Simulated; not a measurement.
# CuO2H2, RPBE with spin-orbit coupling: a self-consistent calculation at fixed positions

Program: an electronic-structure code (development build), plane waves with its own PAW datasets. The cell is a known structure type with other elements put in, then strained and with its atoms displaced. It was generated, and needn't be a real material.

## Input

Lengths are in Å, energies in eV and positions fractional. Keys for the starting density, mixing and convergence are left out.

```yaml
crystal:
  lattice:
    - [1.726174, 2.801256, -0.0293]
    - [-1.551434, 2.700369, -0.018908]
    - [-0.01412, -0.037817, 4.58973]
  atoms:
    - { symbol: Cu, position: [0.999388, 0.999638, 0.005721], spin: 1, spin_axis: [0.52459, 0.85131, -0.0089] }
    - { symbol: O, position: [0.329877, 0.327138, 0.23688] }
    - { symbol: O, position: [0.655271, 0.669754, 0.77508] }
    - { symbol: H, position: [0.328568, 0.33644, 0.440474] }
    - { symbol: H, position: [0.662471, 0.672983, 0.571599] }
kpoints:
  mp_grid: { grid: [6, 7, 4], shift: [0.0, 0.5, 0.5] }
magnetization:
  noncollinear: true
  spin_orbit: true
scf:
  occupations: { method: fermi_dirac, width: 0.0444 }
hamiltonian:
  pseudopotentials: { kind: paw_fr }
  xc: rpbe
basis:
  ecutwfc: 420
```

## Result

- Free energy: -7799.4363 eV per cell, -1559.8873 eV per atom (its zero depends on the PAW datasets)
- Energy extrapolated to zero smearing: -7799.4305 eV per cell
- Valence electrons: 33
- k-points at the start of the run: 168
- Spin: spinor wavefunctions
- Total spin moment of the cell: about (0.5, 0.8, 0.0) μB

Electrons near each atom are the smooth valence density's integral over a sphere (radii in Å: Cu 1.40, O 0.95, H 0.66). The spheres may overlap, only waves up to 11 Å⁻¹ are summed, and the values aren't ionic charges. The spin moments are the program's own, under a smooth weight round each atom that overlaps its neighbours', so an atom can show some of a neighbour's spin and they needn't add up to the total.

| Atom | Electrons | Spin moment (x, y, z), μB |
|---|---|---|
| Cu 1 | 18.45 | 0.34, 0.55, -0.01 |
| O 2 | 5.86 | 0.10, 0.17, 0.00 |
| O 3 | 5.86 | 0.10, 0.17, 0.00 |
| H 4 | 1.15 | 0.06, 0.10, 0.00 |
| H 5 | 1.15 | 0.06, 0.10, 0.00 |

Long-wave Fourier components of the smooth valence density, as its integral over the cell times exp(-iG·r), in electrons:

| h k l | d, Å | Re | Im |
|---|---|---|---|
| 0 0 1 | 4.589 | 16.6 | -0.60 |
| 1 0 0 | 2.892 | 9.15 | -0.17 |
| 1 1 0 | 2.747 | 9.17 | -0.15 |
| 0 1 0 | 2.737 | 9.41 | 0.01 |
| 1 0 -1 | 2.462 | 19.8 | 1.08 |
| 1 0 1 | 2.432 | 6.15 | -0.48 |
| 1 1 -1 | 2.374 | 6.10 | -0.10 |
| 0 1 -1 | 2.355 | 19.5 | 0.78 |
| 0 1 1 | 2.347 | 5.96 | -0.24 |
| 1 1 1 | 2.340 | 19.2 | -0.29 |
| 0 0 2 | 2.295 | 5.95 | -0.41 |
| 1 0 -2 | 1.810 | 13.5 | 1.17 |
| 1 0 2 | 1.786 | 12.2 | -0.76 |
| 1 1 -2 | 1.776 | 11.9 | 1.01 |

This state isn't known to be the ground state.
